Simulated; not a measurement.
# Mg4Mo4N8, PBE: a self-consistent calculation at fixed positions

Program: an electronic-structure code (development build), plane waves with its own PAW datasets. The cell is a slab in vacuum. It was generated, and needn't be a real material.

## Input

Lengths are in Å, energies in eV and positions fractional. Keys for the starting density, mixing and convergence are left out.

```yaml
crystal:
  lattice:
    - [10.61449, 0.0, 0.0]
    - [1.274371, -4.700937, 0.0]
    - [0.0, 0.0, 18.81412644]
  atoms:
    - { symbol: Mg, position: [0.000357, 0.960865, 0.43307937] }
    - { symbol: Mg, position: [0.980503, 0.487447, 0.50983459] }
    - { symbol: Mg, position: [0.482787, 0.724492, 0.46707175] }
    - { symbol: Mg, position: [0.461535, 0.269983, 0.5401295] }
    - { symbol: Mo, position: [0.733597, 0.270048, 0.48745443] }
    - { symbol: Mo, position: [0.706179, 0.814405, 0.56098621] }
    - { symbol: Mo, position: [0.237043, 0.17942, 0.4498226] }
    - { symbol: Mo, position: [0.224269, 0.715779, 0.52123349] }
    - { symbol: "N", position: [0.132525, 0.583049, 0.44119272] }
    - { symbol: "N", position: [0.099348, 0.093144, 0.51874399] }
    - { symbol: "N", position: [0.628711, 5.1e-05, 0.4746465] }
    - { symbol: "N", position: [0.587171, 0.539328, 0.55083124] }
    - { symbol: "N", position: [0.355252, 0.459566, 0.45680399] }
    - { symbol: "N", position: [0.328376, 0.987309, 0.53240682] }
    - { symbol: "N", position: [0.841958, 0.8926, 0.49271458] }
    - { symbol: "N", position: [0.813682, 0.426082, 0.56692064] }
kpoints:
  mp_grid: { grid: [2, 4, 1], shift: [0.0, 0.0, 0.0] }
magnetization:
  spin_polarized: false
scf:
  occupations: { method: fermi_dirac }
hamiltonian:
  pseudopotentials: { kind: paw }
  xc: pbe
basis:
  ecutwfc: 420
```

## Result

- Free energy: -30584.7144 eV per cell, -1911.5446 eV per atom (its zero depends on the PAW datasets)
- Energy extrapolated to zero smearing: -30584.5795 eV per cell
- Valence electrons: 136
- k-points at the start of the run: 6
- Spin: not polarised

Electrons near each atom are the smooth valence density's integral over a sphere (radii in Å: Mg 1.40, Mo 1.40, N 1.02). The spheres may overlap, only waves up to 11 Å⁻¹ are summed, and the values aren't ionic charges.

| Atom | Electrons |
|---|---|
| Mg 1 | 9.41 |
| Mg 2 | 9.46 |
| Mg 3 | 9.48 |
| Mg 4 | 9.47 |
| Mo 5 | 13.36 |
| Mo 6 | 13.22 |
| Mo 7 | 13.18 |
| Mo 8 | 13.39 |
| N 9 | 4.96 |
| N 10 | 4.94 |
| N 11 | 4.96 |
| N 12 | 4.86 |
| N 13 | 4.91 |
| N 14 | 4.99 |
| N 15 | 4.99 |
| N 16 | 4.89 |

Long-wave Fourier components of the smooth valence density, as its integral over the cell times exp(-iG·r), in electrons:

| h k l | d, Å | Re | Im |
|---|---|---|---|
| 0 0 1 | 18.814 | -129 | -0.31 |
| 1 0 0 | 10.245 | -2.50 | -2.47 |
| 0 0 2 | 9.407 | 111 | 0.55 |
| 1 0 1 | 8.997 | -6.06 | -2.69 |
| 1 0 -1 | 8.997 | 11.3 | 7.94 |
| 1 0 2 | 6.929 | 12.2 | 6.33 |
| 1 0 -2 | 6.929 | -18.0 | -12.2 |
| 0 0 3 | 6.271 | -86.2 | -0.70 |
| 1 0 3 | 5.349 | -14.6 | -7.86 |
| 1 0 -3 | 5.349 | 20.8 | 14.2 |
| 2 0 0 | 5.122 | -14.6 | -7.27 |
| 2 0 1 | 4.942 | 13.5 | 2.98 |
| 2 0 -1 | 4.942 | 13.9 | 10.4 |
| 1 1 0 | 4.772 | 2.60 | 0.37 |

This state isn't known to be the ground state.
